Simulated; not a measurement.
# Cr2Cl4, PBE +U: a self-consistent calculation at fixed positions

Program: an electronic-structure code (development build), plane waves with its own PAW datasets. The cell is a known structure type with other elements put in, at an estimated volume. It was generated, and needn't be a real material.

## Input

Lengths are in Å, energies in eV and positions fractional. Keys for the starting density, mixing and convergence are left out.

```yaml
crystal:
  lattice:
    - [6.01036258, 0.0, 0.0]
    - [0.0, 6.01036258, 0.0]
    - [0.0, 0.0, 3.95092192]
  atoms:
    - { symbol: Cr, position: [0.0, 0.0, 0.0], spin: 4.0 }
    - { symbol: Cr, position: [0.5, 0.5, 0.5], spin: 4.0 }
    - { symbol: Cl, position: [0.304, 0.304, 0.0] }
    - { symbol: Cl, position: [0.696, 0.696, 0.0] }
    - { symbol: Cl, position: [0.804, 0.196, 0.5] }
    - { symbol: Cl, position: [0.196, 0.804, 0.5] }
kpoints:
  mp_grid: { grid: [3, 3, 5], shift: [0.5, 0.5, 0.0] }
magnetization:
  spin_polarized: true
scf:
  occupations: { method: gaussian, width: 0.0163 }
hamiltonian:
  pseudopotentials: { kind: paw }
  xc: pbe
  hubbard:
    projectors: all-electron-ortho-atomic
    sites: [{ species: Cr, l: d, u_eff: 5.76 }]
basis:
  ecutwfc: 420
```

## Result

- Free energy: -11075.2658 eV per cell, -1845.8776 eV per atom (its zero depends on the PAW datasets)
- Energy extrapolated to zero smearing: -11075.2658 eV per cell
- Valence electrons: 56
- k-points at the start of the run: 9
- Spin: collinear
- Total spin moment of the cell: about 8.0 μB

Electrons near each atom are the smooth valence density's integral over a sphere (radii in Å: Cr 1.40, Cl 1.28). The spheres may overlap, only waves up to 11 Å⁻¹ are summed, and the values aren't ionic charges. The spin moments are the program's own, from other spheres that don't overlap.

| Atom | Electrons | Spin moment, μB |
|---|---|---|
| Cr 1 | 12.71 | 3.63 |
| Cr 2 | 12.71 | 3.63 |
| Cl 3 | 6.26 | -0.03 |
| Cl 4 | 6.26 | -0.03 |
| Cl 5 | 6.26 | -0.03 |
| Cl 6 | 6.26 | -0.03 |

Long-wave Fourier components of the smooth valence density, as the integral over the cell of the density times exp(-iG·r), in electrons:

| h k l | d, Å | Re | Im |
|---|---|---|---|
| 1 1 0 | 4.250 | 24.1 | 0.00 |
| 1 -1 0 | 4.250 | 24.1 | 0.00 |
| 0 1 1 | 3.301 | 14.3 | 0.00 |
| 0 1 -1 | 3.301 | 14.3 | 0.00 |
| 1 0 1 | 3.301 | 14.3 | 0.00 |
| 1 0 -1 | 3.301 | 14.3 | 0.00 |
| 0 2 0 | 3.005 | 7.72 | 0.00 |
| 2 0 0 | 3.005 | 7.72 | 0.00 |
| 1 1 1 | 2.894 | -11.9 | 0.00 |
| 1 1 -1 | 2.894 | -11.9 | 0.00 |
| 1 -1 1 | 2.894 | 11.9 | 0.00 |
| 1 -1 -1 | 2.894 | 11.9 | 0.00 |
| 1 2 0 | 2.688 | 6.91 | 0.00 |
| 1 -2 0 | 2.688 | -6.91 | 0.00 |

This state isn't known to be the ground state.
